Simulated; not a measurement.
# B8Os6Sc2, PBE: a self-consistent calculation at fixed positions

Program: an electronic-structure code (development build), plane waves with its own PAW datasets. The cell is a slab in vacuum. It was generated, and needn't be a real material.

## Input

Lengths are in Å, energies in eV and positions fractional. Keys for the starting density, mixing and convergence are left out.

```yaml
crystal:
  lattice:
    - [3.053105, 0.0, 0.0]
    - [1.46645, 6.081786, 0.0]
    - [0.0, 0.0, 21.894451]
  atoms:
    - { symbol: B, position: [0.590419, 0.702732, 0.42486] }
    - { symbol: B, position: [0.324263, 0.28935, 0.193741] }
    - { symbol: Os, position: [0.134578, 0.600362, 0.260165] }
    - { symbol: Os, position: [0.798131, 0.403058, 0.034454] }
    - { symbol: Os, position: [0.745377, 0.407002, 0.360172] }
    - { symbol: Os, position: [0.163813, 0.607716, 0.128036] }
    - { symbol: B, position: [0.313885, 0.258985, 0.424231] }
    - { symbol: B, position: [0.585796, 0.735847, 0.195472] }
    - { symbol: Sc, position: [0.489193, 0.000348, 0.078793] }
    - { symbol: Sc, position: [0.456117, 0.003714, 0.31288] }
    - { symbol: B, position: [0.146944, 0.698719, 0.032579] }
    - { symbol: B, position: [0.779022, 0.305251, 0.261277] }
    - { symbol: B, position: [0.846741, 0.302386, 0.132249] }
    - { symbol: B, position: [0.07891, 0.69472, 0.35811] }
    - { symbol: Os, position: [0.938957, 0.978497, 0.426416] }
    - { symbol: Os, position: [0.9517, 0.018035, 0.198547] }
kpoints:
  mp_grid: { grid: [6, 3, 1], shift: [0.5, 0.0, 0.0] }
magnetization:
  spin_polarized: false
scf:
  occupations: { method: fermi_dirac }
  lower_state_search: "off"
hamiltonian:
  pseudopotentials: { kind: paw }
  xc: pbe
basis:
  ecutwfc: 420
```

## Result

- Free energy: -73824.0704 eV per cell, -4614.0044 eV per atom (its zero depends on the PAW datasets)
- Energy extrapolated to zero smearing: -73823.9570 eV per cell
- Valence electrons: 142
- k-points at the start of the run: 9
- Spin: not polarised

Electrons near each atom are the smooth valence density's integral over a sphere (radii in Å: B 1.15, Os 1.40, Sc 1.40). The spheres may overlap, only waves up to 11 Å⁻¹ are summed, and the values aren't ionic charges.

| Atom | Electrons |
|---|---|
| B 1 | 2.65 |
| B 2 | 2.96 |
| Os 3 | 15.03 |
| Os 4 | 14.64 |
| Os 5 | 14.99 |
| Os 6 | 15.01 |
| B 7 | 2.67 |
| B 8 | 3.09 |
| Sc 9 | 9.54 |
| Sc 10 | 9.66 |
| B 11 | 2.63 |
| B 12 | 2.92 |
| B 13 | 2.91 |
| B 14 | 2.93 |
| Os 15 | 14.84 |
| Os 16 | 15.14 |

Long-wave Fourier components of the smooth valence density, as its integral over the cell times exp(-iG·r), in electrons:

| h k l | d, Å | Re | Im |
|---|---|---|---|
| 0 0 1 | 21.895 | 11.1 | -96.2 |
| 0 0 2 | 10.947 | -11.4 | -2.83 |
| 0 0 3 | 7.298 | 9.11 | -27.4 |
| 0 1 0 | 6.082 | -3.49 | 1.38 |
| 0 1 1 | 5.860 | -9.59 | 1.39 |
| 0 1 -1 | 5.860 | -17.8 | -1.27 |
| 0 0 4 | 5.474 | -9.16 | -2.95 |
| 0 1 2 | 5.316 | 5.61 | -3.14 |
| 0 1 -2 | 5.316 | -6.33 | -11.4 |
| 0 1 3 | 4.672 | -20.4 | -12.5 |
| 0 1 -3 | 4.672 | -11.3 | -9.12 |
| 0 0 5 | 4.379 | 10.9 | -13.6 |
| 0 1 4 | 4.069 | -4.98 | 19.1 |
| 0 1 -4 | 4.069 | 4.62 | -18.9 |

This state isn't known to be the ground state.
